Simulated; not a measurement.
# Sr2Mg2F8, a composed functional: a self-consistent calculation at fixed positions

Program: an electronic-structure code (development build), plane waves with its own PAW datasets. The cell is strained, with displaced atoms. It was generated, and needn't be a real material.

## Input

Lengths are in Å, energies in eV and positions fractional. Keys for the starting density, mixing and convergence are left out.

```yaml
crystal:
  lattice:
    - [3.935933, 0.074472, 0.00274]
    - [1.83094, -7.148256, -0.014371]
    - [-0.003924, -0.012251, -5.669026]
  atoms:
    - { symbol: Sr, position: [0.347108, 0.337916, 0.942375] }
    - { symbol: Sr, position: [0.668012, 0.684184, 0.459472] }
    - { symbol: Mg, position: [0.914446, 0.16136, 0.38669] }
    - { symbol: Mg, position: [0.1084, 0.816656, 0.916853] }
    - { symbol: F, position: [0.847055, 0.325869, 0.684223] }
    - { symbol: F, position: [0.189414, 0.644402, 0.16881] }
    - { symbol: F, position: [0.002795, 0.928534, 0.53944] }
    - { symbol: F, position: [0.96367, 0.067256, 0.039069] }
    - { symbol: F, position: [0.811664, 0.402166, 0.190658] }
    - { symbol: F, position: [0.217558, 0.598962, 0.719885] }
    - { symbol: F, position: [0.426096, 0.170687, 0.415841] }
    - { symbol: F, position: [0.570019, 0.814951, 0.877687] }
kpoints:
  mp_grid: { grid: [5, 3, 3], shift: [0.0, 0.0, 0.5] }
magnetization:
  spin_polarized: false
scf:
  occupations: { method: fermi_dirac }
  lower_state_search: "off"
hamiltonian:
  pseudopotentials: { kind: paw }
  xc:
    exchange: { pbe: { weight: 1.0, kappa: 1.162, mu: 0.1848 } }
    correlation: { pbe: { weight: 1.0, beta: 0.064 } }
basis:
  ecutwfc: 420
```

## Result

- Free energy: -17366.7532 eV per cell, -1447.2294 eV per atom (its zero depends on the PAW datasets)
- Energy extrapolated to zero smearing: -17366.7532 eV per cell
- Valence electrons: 96
- k-points at the start of the run: 23
- Spin: not polarised

Electrons near each atom are the smooth valence density's integral over a sphere (radii in Å: Sr 1.40, Mg 1.40, F 0.96). The spheres may overlap, only waves up to 11 Å⁻¹ are summed, and the values aren't ionic charges.

| Atom | Electrons |
|---|---|
| Sr 1 | 8.10 |
| Sr 2 | 8.01 |
| Mg 3 | 9.92 |
| Mg 4 | 10.23 |
| F 5 | 6.75 |
| F 6 | 6.77 |
| F 7 | 6.76 |
| F 8 | 6.75 |
| F 9 | 6.76 |
| F 10 | 6.79 |
| F 11 | 6.76 |
| F 12 | 6.78 |

Long-wave Fourier components of the smooth valence density, as its integral over the cell times exp(-iG·r), in electrons:

| h k l | d, Å | Re | Im |
|---|---|---|---|
| 0 1 0 | 7.182 | 0.62 | 0.82 |
| 0 0 1 | 5.669 | 1.50 | 1.39 |
| 0 1 1 | 4.459 | -14.0 | 6.09 |
| 0 1 -1 | 4.440 | 6.91 | 8.04 |
| 1 0 0 | 3.831 | 16.8 | -0.47 |
| 1 1 0 | 3.758 | 19.7 | 0.99 |
| 0 2 0 | 3.591 | -15.4 | -1.69 |
| 1 0 -1 | 3.178 | -5.38 | -8.61 |
| 1 0 1 | 3.171 | 6.77 | -13.3 |
| 1 1 -1 | 3.132 | 7.78 | 6.52 |
| 1 1 1 | 3.132 | -0.83 | 5.24 |
| 1 -1 0 | 3.098 | -2.52 | 4.45 |
| 0 2 1 | 3.039 | -14.9 | 10.7 |
| 0 2 -1 | 3.028 | 15.7 | 17.1 |

This state isn't known to be the ground state.
